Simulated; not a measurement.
# PdCu3N, HSE06: a self-consistent calculation at fixed positions

Program: an electronic-structure code (development build), plane waves with its own PAW datasets. The cell is a known structure type with other elements put in, at an estimated volume. It was generated, and needn't be a real material.

## Input

Lengths are in Å, energies in eV and positions fractional. Keys for the starting density, mixing and convergence are left out.

```yaml
crystal:
  lattice:
    - [3.941988, 0.0, 0.0]
    - [0.0, 3.941988, 0.0]
    - [0.0, 0.0, 3.941988]
  atoms:
    - { symbol: Pd, position: [0.0, 0.0, 0.0], spin: 1.0 }
    - { symbol: Cu, position: [0.0, 0.5, 0.5], spin: 1.0 }
    - { symbol: Cu, position: [0.5, 0.0, 0.5], spin: 1.0 }
    - { symbol: Cu, position: [0.5, 0.5, 0.0], spin: 1.0 }
    - { symbol: "N", position: [0.5, 0.5, 0.5], spin: 0.0 }
kpoints:
  mp_grid: { grid: [3, 3, 3], shift: [0, 0, 0] }
magnetization:
  spin_polarized: true
scf:
  occupations: { method: fermi_dirac }
hamiltonian:
  pseudopotentials: { kind: paw }
  xc: hse06
basis:
  ecutwfc: 420
```

## Result

The hybrid ran on the mesh above. Its free energy and density were then corrected to a 5×5×5 mesh, by adding the change that a PBE run showed between the two meshes.

- Free energy: -27231.2953 eV per cell, -5446.2591 eV per atom (its zero depends on the PAW datasets)
- Valence electrons: 80
- k-points at the start of the run: 4
- Spin: collinear, with every site's spin moment under 0.01 μB

Electrons near each atom are the smooth valence density's integral over a sphere (radii in Å: Pd 1.40, Cu 1.40, N 1.02). The spheres may overlap, only waves up to 11 Å⁻¹ are summed, and the values aren't ionic charges.

| Atom | Electrons |
|---|---|
| Pd 1 | 17.25 |
| Cu 2 | 18.82 |
| Cu 3 | 18.82 |
| Cu 4 | 18.82 |
| N 5 | 4.92 |

Long-wave Fourier components of the smooth valence density, as its integral over the cell times exp(-iG·r), in electrons:

| h k l | d, Å | Re | Im |
|---|---|---|---|
| 0 0 1 | 3.942 | -6.14 | 0.00 |
| 0 1 0 | 3.942 | -6.14 | 0.00 |
| 1 0 0 | 3.942 | -6.14 | 0.00 |
| 0 1 1 | 2.787 | 0.08 | 0.00 |
| 0 1 -1 | 2.787 | 0.08 | 0.00 |
| 1 0 1 | 2.787 | 0.08 | 0.00 |
| 1 0 -1 | 2.787 | 0.08 | 0.00 |
| 1 1 0 | 2.787 | 0.08 | 0.00 |
| 1 -1 0 | 2.787 | 0.08 | 0.00 |
| 1 1 1 | 2.276 | 44.0 | 0.00 |
| 1 1 -1 | 2.276 | 44.0 | 0.00 |
| 1 -1 1 | 2.276 | 44.0 | 0.00 |
| 1 -1 -1 | 2.276 | 44.0 | 0.00 |
| 0 0 2 | 1.971 | 43.2 | 0.00 |

This state isn't known to be the ground state.
